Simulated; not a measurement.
# O3SCNH5, B3LYP: a self-consistent calculation at fixed positions

Program: an electronic-structure code (development build), plane waves with its own PAW datasets. The system is an isolated atom, molecule or cluster in a periodic box.

## Input

Lengths are in Å, energies in eV and positions fractional. Keys for the starting density, mixing and convergence are left out.

```yaml
crystal:
  lattice:
    - [10.742429, 0.0, 0.0]
    - [0.0, 11.2542, 0.0]
    - [0.0, 0.0, 12.221324]
  atoms:
    - { symbol: O, position: [0.390895471, 0.458523627, 0.541003311] }
    - { symbol: S, position: [0.376405955, 0.457830878, 0.404856703] }
    - { symbol: O, position: [0.493162272, 0.359289349, 0.371636397] }
    - { symbol: C, position: [0.435813078, 0.571897741, 0.585334337] }
    - { symbol: "N", position: [0.564845993, 0.552243228, 0.57757143] }
    - { symbol: O, position: [0.598750565, 0.632800324, 0.490626484] }
    - { symbol: H, position: [0.547959552, 0.394529697, 0.330857281] }
    - { symbol: H, position: [0.405834656, 0.640710651, 0.545064875] }
    - { symbol: H, position: [0.408757593, 0.575445759, 0.669142719] }
    - { symbol: H, position: [0.59896627, 0.608709714, 0.642914299] }
    - { symbol: H, position: [0.623594045, 0.591994513, 0.439558921] }
kpoints:
  mp_grid: { grid: [1, 1, 1], shift: [0, 0, 0] }
magnetization:
  spin_polarized: false
scf:
  occupations: { method: fermi_dirac, width: 0.0162 }
hamiltonian:
  pseudopotentials: { kind: paw }
  xc: b3lyp
basis:
  ecutwfc: 420
```

## Result

- Free energy: -3326.7930 eV per cell, -302.4357 eV per atom (its zero depends on the PAW datasets)
- Valence electrons: 38
- k-points at the start of the run: 1
- Spin: not polarised

Electrons near each atom are the smooth valence density's integral over a sphere (radii in Å: O 0.95, S 1.32, C 1.06, N 1.02, H 0.66). The spheres may overlap, only waves up to 11 Å⁻¹ are summed, and the values aren't ionic charges.

| Atom | Electrons |
|---|---|
| O 1 | 5.86 |
| S 2 | 5.93 |
| O 3 | 5.96 |
| C 4 | 5.05 |
| N 5 | 5.46 |
| O 6 | 6.09 |
| H 7 | 1.36 |
| H 8 | 1.06 |
| H 9 | 0.92 |
| H 10 | 0.87 |
| H 11 | 1.54 |

Long-wave Fourier components of the smooth valence density, as its integral over the cell times exp(-iG·r), in electrons:

| h k l | d, Å | Re | Im |
|---|---|---|---|
| 0 0 1 | 12.221 | -31.5 | -1.39 |
| 0 1 0 | 11.254 | -30.4 | 1.54 |
| 1 0 0 | 10.742 | -31.0 | -3.67 |
| 0 1 1 | 8.279 | 19.2 | -2.71 |
| 0 1 -1 | 8.279 | 31.4 | -2.55 |
| 1 0 1 | 8.069 | 24.7 | 3.90 |
| 1 0 -1 | 8.069 | 26.3 | 1.44 |
| 1 1 0 | 7.771 | 20.1 | 3.33 |
| 1 -1 0 | 7.771 | 29.1 | 5.04 |
| 1 1 1 | 6.557 | -9.80 | -0.51 |
| 1 1 -1 | 6.557 | -22.4 | -2.20 |
| 1 -1 1 | 6.557 | -29.4 | -5.69 |
| 1 -1 -1 | 6.557 | -19.8 | -4.73 |
| 0 0 2 | 6.111 | 16.6 | 0.42 |

This state isn't known to be the ground state.
